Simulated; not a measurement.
# K2OsSe6, PBE: a self-consistent calculation at fixed positions

Program: an electronic-structure code (development build), plane waves with its own PAW datasets. The cell is a known structure type with other elements put in, at an estimated volume. It was generated, and needn't be a real material.

## Input

Lengths are in Å, energies in eV and positions fractional. Keys for the starting density, mixing and convergence are left out.

```yaml
crystal:
  lattice:
    - [0.0, 4.800721, 4.800721]
    - [4.800721, 0.0, 4.800721]
    - [4.800721, 4.800721, 0.0]
  atoms:
    - { symbol: K, position: [0.25, 0.25, 0.25] }
    - { symbol: K, position: [0.75, 0.75, 0.75] }
    - { symbol: Os, position: [0.0, 0.0, 0.0] }
    - { symbol: Se, position: [0.757, 0.243, 0.243] }
    - { symbol: Se, position: [0.243, 0.757, 0.243] }
    - { symbol: Se, position: [0.243, 0.757, 0.757] }
    - { symbol: Se, position: [0.757, 0.243, 0.757] }
    - { symbol: Se, position: [0.243, 0.243, 0.757] }
    - { symbol: Se, position: [0.757, 0.757, 0.243] }
kpoints:
  mp_grid: { grid: [3, 3, 3], shift: [0.0, 0.0, 0.0] }
magnetization:
  spin_polarized: false
scf:
  occupations: { method: methfessel_paxton, width: 0.0596 }
  lower_state_search: "off"
hamiltonian:
  pseudopotentials: { kind: paw }
  xc: pbe
basis:
  ecutwfc: 420
```

## Result

- Free energy: -47274.6452 eV per cell, -5252.7384 eV per atom (its zero depends on the PAW datasets)
- Energy extrapolated to zero smearing: -47274.6396 eV per cell
- Valence electrons: 130
- k-points at the start of the run: 4
- Spin: not polarised

Electrons near each atom are the smooth valence density's integral over a sphere (radii in Å: K 1.40, Os 1.40, Se 1.40). The spheres may overlap, only waves up to 11 Å⁻¹ are summed, and the values aren't ionic charges.

| Atom | Electrons |
|---|---|
| K 1 | 7.83 |
| K 2 | 7.83 |
| Os 3 | 15.51 |
| Se 4 | 14.98 |
| Se 5 | 14.98 |
| Se 6 | 14.98 |
| Se 7 | 14.98 |
| Se 8 | 14.98 |
| Se 9 | 14.98 |

Long-wave Fourier components of the smooth valence density, as its integral over the cell times exp(-iG·r), in electrons:

| h k l | d, Å | Re | Im |
|---|---|---|---|
| 0 0 1 | 5.543 | 17.0 | 0.00 |
| 0 1 0 | 5.543 | 17.0 | 0.00 |
| 1 0 0 | 5.543 | 17.0 | 0.00 |
| 1 1 1 | 5.543 | 17.0 | 0.00 |
| 0 1 1 | 4.801 | 25.9 | 0.00 |
| 1 0 1 | 4.801 | 25.9 | 0.00 |
| 1 1 0 | 4.801 | 25.9 | 0.00 |
| 0 1 -1 | 3.395 | -1.97 | 0.00 |
| 1 0 -1 | 3.395 | -1.97 | 0.00 |
| 1 1 2 | 3.395 | -1.97 | 0.00 |
| 1 2 1 | 3.395 | -1.97 | 0.00 |
| 1 -1 0 | 3.395 | -1.97 | 0.00 |
| 2 1 1 | 3.395 | -1.97 | 0.00 |
| 0 1 2 | 2.895 | 7.87 | 0.00 |

This state isn't known to be the ground state.
